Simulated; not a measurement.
# V2Ti2O6, a composed functional: a self-consistent calculation at fixed positions

Program: an electronic-structure code (development build), plane waves with its own PAW datasets. The cell is a known structure type with other elements put in, at an estimated volume. It was generated, and needn't be a real material.

## Input

Lengths are in Å, energies in eV and positions fractional. Keys for the starting density, mixing and convergence are left out.

```yaml
crystal:
  lattice:
    - [2.23546712, -1.64813197, -4.10712655]
    - [0.0, 2.77734319, -4.10712655]
    - [3.2627447, 1.64813197, 4.10712655]
  atoms:
    - { symbol: V, position: [0.342, 0.342, 0.026] }
    - { symbol: V, position: [0.658, 0.658, 0.974] }
    - { symbol: Ti, position: [0.156, 0.156, 0.468] }
    - { symbol: Ti, position: [0.844, 0.844, 0.532] }
    - { symbol: O, position: [0.54, 0.97, 0.77] }
    - { symbol: O, position: [0.26, 0.54, 0.77] }
    - { symbol: O, position: [0.97, 0.26, 0.77] }
    - { symbol: O, position: [0.46, 0.03, 0.23] }
    - { symbol: O, position: [0.74, 0.46, 0.23] }
    - { symbol: O, position: [0.03, 0.74, 0.23] }
kpoints:
  mp_grid: { grid: [5, 5, 4], shift: [0.5, 0.5, 0.0] }
magnetization:
  spin_polarized: false
scf:
  occupations: { method: fermi_dirac }
  lower_state_search: "off"
hamiltonian:
  pseudopotentials: { kind: paw }
  xc: { exchange: { b88: 0.22, slater: 0.78 }, correlation: pbe }
basis:
  ecutwfc: 420
```

## Result

- Free energy: -13920.5280 eV per cell, -1392.0528 eV per atom (its zero depends on the PAW datasets)
- Energy extrapolated to zero smearing: -13920.4012 eV per cell
- Valence electrons: 86
- k-points at the start of the run: 51
- Spin: not polarised

Electrons near each atom are the smooth valence density's integral over a sphere (radii in Å: V 1.40, Ti 1.40, O 0.95). The spheres may overlap, only waves up to 11 Å⁻¹ are summed, and the values aren't ionic charges.

| Atom | Electrons |
|---|---|
| V 1 | 13.69 |
| V 2 | 13.69 |
| Ti 3 | 11.64 |
| Ti 4 | 11.64 |
| O 5 | 5.77 |
| O 6 | 5.77 |
| O 7 | 5.77 |
| O 8 | 5.77 |
| O 9 | 5.77 |
| O 10 | 5.77 |

Long-wave Fourier components of the smooth valence density, as its integral over the cell times exp(-iG·r), in electrons:

| h k l | d, Å | Re | Im |
|---|---|---|---|
| 0 0 1 | 4.694 | 6.23 | 0.00 |
| 1 1 -1 | 4.107 | -1.45 | 0.00 |
| 0 1 0 | 4.107 | -1.45 | 0.00 |
| 1 0 0 | 4.107 | -1.45 | 0.00 |
| 0 1 -1 | 3.666 | -19.5 | 0.00 |
| 1 1 0 | 3.666 | -19.5 | 0.00 |
| 1 0 -1 | 3.666 | -19.5 | 0.00 |
| 1 0 1 | 2.723 | -15.2 | 0.00 |
| 1 1 -2 | 2.723 | -15.2 | 0.00 |
| 0 1 1 | 2.723 | -15.2 | 0.00 |
| 1 2 -1 | 2.479 | 16.2 | 0.00 |
| 1 -1 0 | 2.479 | 16.2 | 0.00 |
| 2 1 -1 | 2.479 | 16.2 | 0.00 |
| 0 1 -2 | 2.355 | -1.84 | 0.00 |

This state isn't known to be the ground state.
